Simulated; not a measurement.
# N2Sb2S2, PBE: a self-consistent calculation at fixed positions

Program: an electronic-structure code (development build), plane waves with its own PAW datasets. The cell is a known structure type with other elements put in, then strained and with its atoms displaced. It was generated, and needn't be a real material.

## Input

Lengths are in Å, energies in eV and positions fractional. Keys for the starting density, mixing and convergence are left out.

```yaml
crystal:
  lattice:
    - [5.033149, 0.12113, -0.197516]
    - [0.145466, 5.736815, -0.018696]
    - [-0.146242, -0.011527, 3.532292]
  atoms:
    - { symbol: "N", position: [0.26517, 0.004714, 0.996452] }
    - { symbol: "N", position: [0.696756, 0.483991, 0.4903] }
    - { symbol: Sb, position: [0.052995, 0.358171, 0.998775] }
    - { symbol: Sb, position: [0.959071, 0.852721, 0.442481] }
    - { symbol: S, position: [0.445036, 0.610501, 0.961726] }
    - { symbol: S, position: [0.526341, 0.133943, 0.529725] }
kpoints:
  mp_grid: { grid: [4, 3, 5], shift: [0.5, 0.0, 0.0] }
magnetization:
  spin_polarized: false
scf:
  occupations: { method: cold, width: 0.0814 }
  lower_state_search: "off"
hamiltonian:
  pseudopotentials: { kind: paw }
  xc: pbe
basis:
  ecutwfc: 420
```

## Result

- Free energy: -15533.1707 eV per cell, -2588.8618 eV per atom (its zero depends on the PAW datasets)
- Energy extrapolated to zero smearing: -15533.1700 eV per cell
- Valence electrons: 52
- k-points at the start of the run: 30
- Spin: not polarised

Electrons near each atom are the smooth valence density's integral over a sphere (radii in Å: N 1.02, Sb 1.40, S 1.32). The spheres may overlap, only waves up to 11 Å⁻¹ are summed, and the values aren't ionic charges.

| Atom | Electrons |
|---|---|
| N 1 | 4.52 |
| N 2 | 4.44 |
| Sb 3 | 13.01 |
| Sb 4 | 12.90 |
| S 5 | 5.15 |
| S 6 | 5.10 |

Long-wave Fourier components of the smooth valence density, as its integral over the cell times exp(-iG·r), in electrons:

| h k l | d, Å | Re | Im |
|---|---|---|---|
| 0 1 0 | 5.732 | -0.79 | -0.81 |
| 1 0 0 | 5.016 | 12.5 | -1.86 |
| 1 1 0 | 3.870 | -2.35 | -1.40 |
| 1 -1 0 | 3.686 | 4.17 | -3.41 |
| 0 0 1 | 3.524 | 0.66 | -2.20 |
| 0 1 -1 | 3.007 | -9.95 | -7.98 |
| 1 0 -1 | 2.999 | 0.01 | -8.72 |
| 0 1 1 | 2.997 | -4.95 | -11.5 |
| 0 2 0 | 2.866 | 2.36 | 12.2 |
| 1 0 1 | 2.780 | 2.26 | -15.4 |
| 1 1 -1 | 2.693 | -10.6 | -13.0 |
| 1 -1 -1 | 2.623 | -4.76 | 16.9 |
| 1 2 0 | 2.543 | -5.18 | 17.0 |
| 1 1 1 | 2.526 | -5.74 | -13.7 |

This state isn't known to be the ground state.
